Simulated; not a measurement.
# KBrO3, revPBE: a self-consistent calculation at fixed positions

Program: an electronic-structure code (development build), plane waves with its own PAW datasets. The cell is a known structure type with other elements put in, at an estimated volume, with no exact symmetry. It was generated, and needn't be a real material.

## Input

Lengths are in Å, energies in eV and positions fractional. Keys for the starting density, mixing and convergence are left out.

```yaml
crystal:
  lattice:
    - [4.40511563, 0.0693543, -0.0543711]
    - [0.37647252, 4.34876335, -0.11480415]
    - [0.25767541, 0.17732001, 4.31933071]
  atoms:
    - { symbol: K, position: [0.966139, 0.001042, 0.968202] }
    - { symbol: Br, position: [0.50721, 0.507728, 0.513831] }
    - { symbol: O, position: [0.575385, 0.589858, 0.134511] }
    - { symbol: O, position: [0.128442, 0.604516, 0.604175] }
    - { symbol: O, position: [0.564523, 0.138988, 0.578274] }
kpoints:
  mp_grid: { grid: [4, 4, 4], shift: [0.5, 0.0, 0.0] }
magnetization:
  spin_polarized: false
scf:
  occupations: { method: fermi_dirac }
  lower_state_search: "off"
hamiltonian:
  pseudopotentials: { kind: paw }
  xc: revpbe
basis:
  ecutwfc: 420
```

## Result

- Free energy: -6029.7924 eV per cell, -1205.9585 eV per atom (its zero depends on the PAW datasets)
- Energy extrapolated to zero smearing: -6029.7924 eV per cell
- Valence electrons: 34
- k-points at the start of the run: 32
- Spin: not polarised

Electrons near each atom are the smooth valence density's integral over a sphere (radii in Å: K 1.40, Br 1.40, O 0.95). The spheres may overlap, only waves up to 11 Å⁻¹ are summed, and the values aren't ionic charges.

| Atom | Electrons |
|---|---|
| K 1 | 7.89 |
| Br 2 | 8.12 |
| O 3 | 5.71 |
| O 4 | 5.71 |
| O 5 | 5.79 |

Long-wave Fourier components of the smooth valence density, as the integral over the cell of the density times exp(-iG·r), in electrons:

| h k l | d, Å | Re | Im |
|---|---|---|---|
| 1 0 0 | 4.378 | -3.61 | 2.29 |
| 0 1 0 | 4.343 | -2.83 | 2.23 |
| 0 0 1 | 4.325 | -3.00 | 3.45 |
| 1 1 0 | 3.253 | 8.70 | 5.91 |
| 1 0 1 | 3.150 | 8.77 | 7.14 |
| 0 1 1 | 3.088 | 7.22 | 5.09 |
| 0 1 -1 | 3.042 | 3.48 | -0.53 |
| 1 0 -1 | 3.009 | 3.36 | -0.40 |
| 1 -1 0 | 2.938 | 3.26 | 0.14 |
| 1 1 1 | 2.658 | -1.86 | -9.09 |
| 1 1 -1 | 2.545 | 11.9 | -6.34 |
| 1 -1 1 | 2.454 | 11.4 | -3.58 |
| 1 -1 -1 | 2.407 | 10.1 | 7.81 |
| 2 0 0 | 2.189 | 8.32 | -7.39 |

This state isn't known to be the ground state.
